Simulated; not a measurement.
# TaF3, a composed functional: a self-consistent calculation at fixed positions

Program: an electronic-structure code (development build), plane waves with its own PAW datasets. The cell is strained, with displaced atoms. It was generated, and needn't be a real material.

## Input

Lengths are in Å, energies in eV and positions fractional. Keys for the starting density, mixing and convergence are left out.

```yaml
crystal:
  lattice:
    - [3.891445, -0.032715, 0.006378]
    - [-0.032715, 3.870496, 0.001108]
    - [0.006378, 0.001108, 3.988028]
  atoms:
    - { symbol: Ta, position: [0.988993, 0.010286, 0.000291] }
    - { symbol: F, position: [0.500119, 0.005025, 0.011241] }
    - { symbol: F, position: [0.998005, 0.509703, 0.957932] }
    - { symbol: F, position: [0.017178, 0.008152, 0.501546] }
kpoints:
  mp_grid: { grid: [5, 5, 5], shift: [0.0, 0.5, 0.5] }
magnetization:
  spin_polarized: false
scf:
  occupations: { method: cold, width: 0.188 }
  lower_state_search: "off"
hamiltonian:
  pseudopotentials: { kind: paw }
  xc: { exchange: r2scan, correlation: pbesol }
basis:
  ecutwfc: 500
```

## Result

- Free energy: -12391.5485 eV per cell, -3097.8871 eV per atom (its zero depends on the PAW datasets)
- Energy extrapolated to zero smearing: -12391.5446 eV per cell
- Valence electrons: 34
- k-points at the start of the run: 63
- Spin: not polarised

Electrons near each atom are the smooth valence density's integral over a sphere (radii in Å: Ta 1.40, F 0.96). The spheres may overlap, only waves up to 11 Å⁻¹ are summed, and the values aren't ionic charges.

| Atom | Electrons |
|---|---|
| Ta 1 | 12.12 |
| F 2 | 6.89 |
| F 3 | 6.89 |
| F 4 | 6.85 |

Long-wave Fourier components of the smooth valence density, as its integral over the cell times exp(-iG·r), in electrons:

| h k l | d, Å | Re | Im |
|---|---|---|---|
| 0 0 1 | 3.988 | 14.4 | 1.21 |
| 1 0 0 | 3.891 | 14.4 | -0.01 |
| 0 1 0 | 3.870 | 14.4 | -0.67 |
| 1 0 1 | 2.790 | 0.64 | 2.85 |
| 1 0 -1 | 2.780 | 0.66 | -0.72 |
| 0 1 1 | 2.778 | 0.86 | -1.69 |
| 0 1 -1 | 2.776 | 1.05 | 1.73 |
| 1 -1 0 | 2.767 | 0.74 | -0.03 |
| 1 1 0 | 2.721 | 0.64 | -0.37 |
| 1 -1 1 | 2.276 | -8.84 | -0.42 |
| 1 -1 -1 | 2.272 | -8.99 | 1.23 |
| 1 1 1 | 2.251 | -8.84 | 0.27 |
| 1 1 -1 | 2.245 | -8.74 | 1.91 |
| 0 0 2 | 1.994 | 15.0 | 1.36 |

This state isn't known to be the ground state.
